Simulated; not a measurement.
# Se2HoRb, r2SCAN: a self-consistent calculation at fixed positions

Program: an electronic-structure code (development build), plane waves with its own PAW datasets. The cell is a slab in vacuum. It was generated, and needn't be a real material.

## Input

Lengths are in Å, energies in eV and positions fractional. Keys for the starting density, mixing and convergence are left out.

```yaml
crystal:
  lattice:
    - [8.129326, 0.0, 0.0]
    - [0.976796, -4.151442, 0.0]
    - [0.0, 0.0, 19.69382112]
  atoms:
    - { symbol: Se, position: [0.659441, 0.479938, 0.51381087], spin: 0.0 }
    - { symbol: Se, position: [0.293252, 0.169695, 0.43160746], spin: 0.0 }
    - { symbol: Ho, position: [0.424077, 0.093977, 0.56839255], spin: 4.0 }
    - { symbol: Rb, position: [0.978214, 0.813682, 0.47198088], spin: 0.0 }
kpoints:
  mp_grid: { grid: [3, 4, 1], shift: [0.0, 0.5, 0.0] }
magnetization:
  spin_polarized: true
scf:
  occupations: { method: fermi_dirac, width: 0.0124 }
hamiltonian:
  pseudopotentials: { kind: paw }
  xc: r2scan
efield:
  axis: 3
  dipole_correction: true
basis:
  ecutwfc: 500
```

## Result

- Free energy: -25568.8205 eV per cell, -6392.2051 eV per atom (its zero depends on the PAW datasets)
- Energy extrapolated to zero smearing: -25568.8204 eV per cell
- Valence electrons: 62
- k-points at the start of the run: 6
- Spin: collinear
- Total spin moment of the cell: about 4.0 μB

Electrons near each atom are the smooth valence density's integral over a sphere (radii in Å: Se 1.40, Ho 1.40, Rb 1.40). The spheres may overlap, only waves up to 11 Å⁻¹ are summed, and the values aren't ionic charges. The spin moments are the program's own, from other spheres that don't overlap.

| Atom | Electrons | Spin moment, μB |
|---|---|---|
| Se 1 | 14.91 | 0.04 |
| Se 2 | 14.81 | 0.40 |
| Ho 3 | 18.72 | 3.53 |
| Rb 4 | 7.46 | 0.01 |

Long-wave Fourier components of the smooth valence density, as its integral over the cell times exp(-iG·r), in electrons:

| h k l | d, Å | Re | Im |
|---|---|---|---|
| 0 0 1 | 19.694 | -57.7 | 1.71 |
| 0 0 2 | 9.847 | 46.0 | -3.05 |
| 1 0 0 | 7.913 | -21.7 | -9.44 |
| 1 0 1 | 7.343 | 16.2 | 0.10 |
| 1 0 -1 | 7.343 | 23.2 | 14.6 |
| 0 0 3 | 6.565 | -30.1 | 3.81 |
| 1 0 2 | 6.168 | -8.00 | 11.4 |
| 1 0 -2 | 6.168 | -20.7 | -14.6 |
| 1 0 3 | 5.052 | -0.97 | -22.4 |
| 1 0 -3 | 5.052 | 15.0 | 10.3 |
| 0 0 4 | 4.923 | 13.6 | -4.01 |
| 1 0 4 | 4.180 | 8.79 | 30.5 |
| 1 0 -4 | 4.180 | -7.99 | -3.32 |
| 0 1 0 | 4.151 | 8.81 | -16.7 |

This state isn't known to be the ground state. An open f shell has many self-consistent states, and a run often ends in a higher one.
